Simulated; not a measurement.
# Ag2Fe2S4, r2SCAN: a self-consistent calculation at fixed positions

Program: an electronic-structure code (development build), plane waves with its own PAW datasets. The cell matches entry 9004979 of the Crystallography Open Database, at 1.004 times its volume per atom.

## Input

Lengths are in Å, energies in eV and positions fractional. Keys for the starting density, mixing and convergence are left out.

```yaml
crystal:
  lattice:
    - [-2.72184066, 2.72184066, 5.4305154]
    - [2.72184066, -2.72184066, 5.4305154]
    - [2.72184066, 2.72184066, -5.4305154]
  atoms:
    - { symbol: Ag, position: [0.0, 0.0, 0.0] }
    - { symbol: Ag, position: [0.75, 0.25, 0.5] }
    - { symbol: Fe, position: [0.5, 0.5, 0.0] }
    - { symbol: Fe, position: [0.25, 0.75, 0.5] }
    - { symbol: S, position: [0.375, 0.4107, 0.5357] }
    - { symbol: S, position: [0.5893, 0.125, 0.9643] }
    - { symbol: S, position: [0.875, 0.8393, 0.4643] }
    - { symbol: S, position: [0.1607, 0.625, 0.0357] }
kpoints:
  mp_grid: { grid: [4, 4, 5], shift: [0.0, 0.0, 0.0] }
magnetization:
  spin_polarized: true
scf:
  occupations: { method: gaussian, width: 0.0833 }
hamiltonian:
  pseudopotentials: { kind: paw }
  xc: r2scan
basis:
  ecutwfc: 500
```

## Result

- Free energy: -27806.3577 eV per cell, -3475.7947 eV per atom (its zero depends on the PAW datasets)
- Energy extrapolated to zero smearing: -27806.3577 eV per cell
- Valence electrons: 94
- k-points at the start of the run: 42 (the crystal's symmetry wasn't imposed)
- Spin: collinear
- Total spin moment of the cell: about 0.0 μB

Electrons near each atom are the smooth valence density's integral over a sphere (radii in Å: Ag 1.40, Fe 1.40, S 1.32). The spheres may overlap, only waves up to 11 Å⁻¹ are summed, and the values aren't ionic charges. The spin moments are the program's own, from other spheres that don't overlap.

| Atom | Electrons | Spin moment, μB |
|---|---|---|
| Ag 1 | 18.14 | 0.00 |
| Ag 2 | 18.14 | 0.00 |
| Fe 3 | 15.62 | -3.39 |
| Fe 4 | 15.62 | 3.39 |
| S 5 | 5.53 | 0.00 |
| S 6 | 5.53 | 0.00 |
| S 7 | 5.53 | 0.00 |
| S 8 | 5.53 | 0.00 |

Long-wave Fourier components of the smooth valence density, as its integral over the cell times exp(-iG·r), in electrons:

| h k l | d, Å | Re | Im |
|---|---|---|---|
| 0 1 0 | 4.867 | 0.94 | -0.94 |
| 0 1 -1 | 4.867 | 0.94 | 0.94 |
| 1 0 0 | 4.867 | 0.94 | 0.94 |
| 1 0 -1 | 4.867 | 0.94 | -0.94 |
| 0 2 -1 | 3.140 | 49.1 | -11.1 |
| 1 1 0 | 3.140 | 49.1 | 11.1 |
| 1 1 -2 | 3.140 | 49.1 | 11.1 |
| 2 0 -1 | 3.140 | 49.1 | -11.1 |
| 1 2 -2 | 3.014 | 2.26 | -2.26 |
| 1 2 -1 | 3.014 | 2.26 | 2.26 |
| 2 1 -2 | 3.014 | 2.26 | 2.26 |
| 2 1 -1 | 3.014 | 2.26 | -2.26 |
| 1 -1 1 | 2.722 | 36.6 | 0.00 |
| 1 -1 -1 | 2.722 | 36.6 | 0.00 |

This state isn't known to be the ground state.
